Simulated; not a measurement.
# CuAg2Cl6, HSE06: a self-consistent calculation at fixed positions

Program: an electronic-structure code (development build), plane waves with its own PAW datasets. The cell is a known structure type with other elements put in, at an estimated volume. It was generated, and needn't be a real material.

## Input

Lengths are in Å, energies in eV and positions fractional. Keys for the starting density, mixing and convergence are left out.

```yaml
crystal:
  lattice:
    - [6.536467, 0.0, 0.0]
    - [-3.268233, 5.660752, 0.0]
    - [-3.268233, 1.886917, 5.54575]
  atoms:
    - { symbol: Cu, position: [0.5, 0.5, 0.5001] }
    - { symbol: Ag, position: [0.7657, 0.2343, 0.297] }
    - { symbol: Ag, position: [0.2343, 0.7657, 0.703] }
    - { symbol: Cl, position: [0.37217, 0.26833, 0.25641] }
    - { symbol: Cl, position: [0.73167, 0.84743, 0.25641] }
    - { symbol: Cl, position: [0.15257, 0.62783, 0.25641] }
    - { symbol: Cl, position: [0.62783, 0.73167, 0.74359] }
    - { symbol: Cl, position: [0.26833, 0.15257, 0.74359] }
    - { symbol: Cl, position: [0.84743, 0.37217, 0.74359] }
kpoints:
  mp_grid: { grid: [2, 2, 2], shift: [0, 0, 0] }
magnetization:
  spin_polarized: false
scf:
  occupations: { method: fermi_dirac }
hamiltonian:
  pseudopotentials: { kind: paw }
  xc: hse06
basis:
  ecutwfc: 420
```

## Result

The hybrid ran on the mesh above. Its free energy and density were then corrected to a 4×4×3 mesh, by adding the change that a PBE run showed between the two meshes.

- Free energy: -28294.3256 eV per cell, -3143.8140 eV per atom (its zero depends on the PAW datasets)
- Valence electrons: 99
- k-points at the start of the run: 8
- Spin: not polarised

Electrons near each atom are the smooth valence density's integral over a sphere (radii in Å: Cu 1.40, Ag 1.40, Cl 1.28). The spheres may overlap, only waves up to 11 Å⁻¹ are summed, and the values aren't ionic charges.

| Atom | Electrons |
|---|---|
| Cu 1 | 18.62 |
| Ag 2 | 17.84 |
| Ag 3 | 17.84 |
| Cl 4 | 6.15 |
| Cl 5 | 6.15 |
| Cl 6 | 6.15 |
| Cl 7 | 6.15 |
| Cl 8 | 6.15 |
| Cl 9 | 6.15 |

Long-wave Fourier components of the smooth valence density, as its integral over the cell times exp(-iG·r), in electrons:

| h k l | d, Å | Re | Im |
|---|---|---|---|
| 0 0 1 | 5.546 | -28.2 | 0.01 |
| 0 1 0 | 5.359 | -16.5 | 0.00 |
| 1 0 0 | 5.359 | -16.5 | 0.00 |
| 1 -1 -1 | 5.359 | -16.5 | -0.01 |
| 0 1 1 | 4.680 | -8.54 | -0.01 |
| 1 0 -1 | 4.680 | -8.54 | 0.01 |
| 1 -1 0 | 4.680 | -8.53 | 0.00 |
| 0 1 -1 | 3.352 | 35.7 | 0.01 |
| 1 0 1 | 3.352 | 35.7 | -0.01 |
| 1 -1 -2 | 3.352 | 35.8 | 0.02 |
| 1 1 0 | 3.268 | 31.4 | 0.00 |
| 1 -2 -1 | 3.268 | 31.4 | 0.01 |
| 2 -1 -1 | 3.268 | 31.4 | 0.01 |
| 0 1 2 | 2.869 | -1.27 | 0.02 |

This state isn't known to be the ground state.
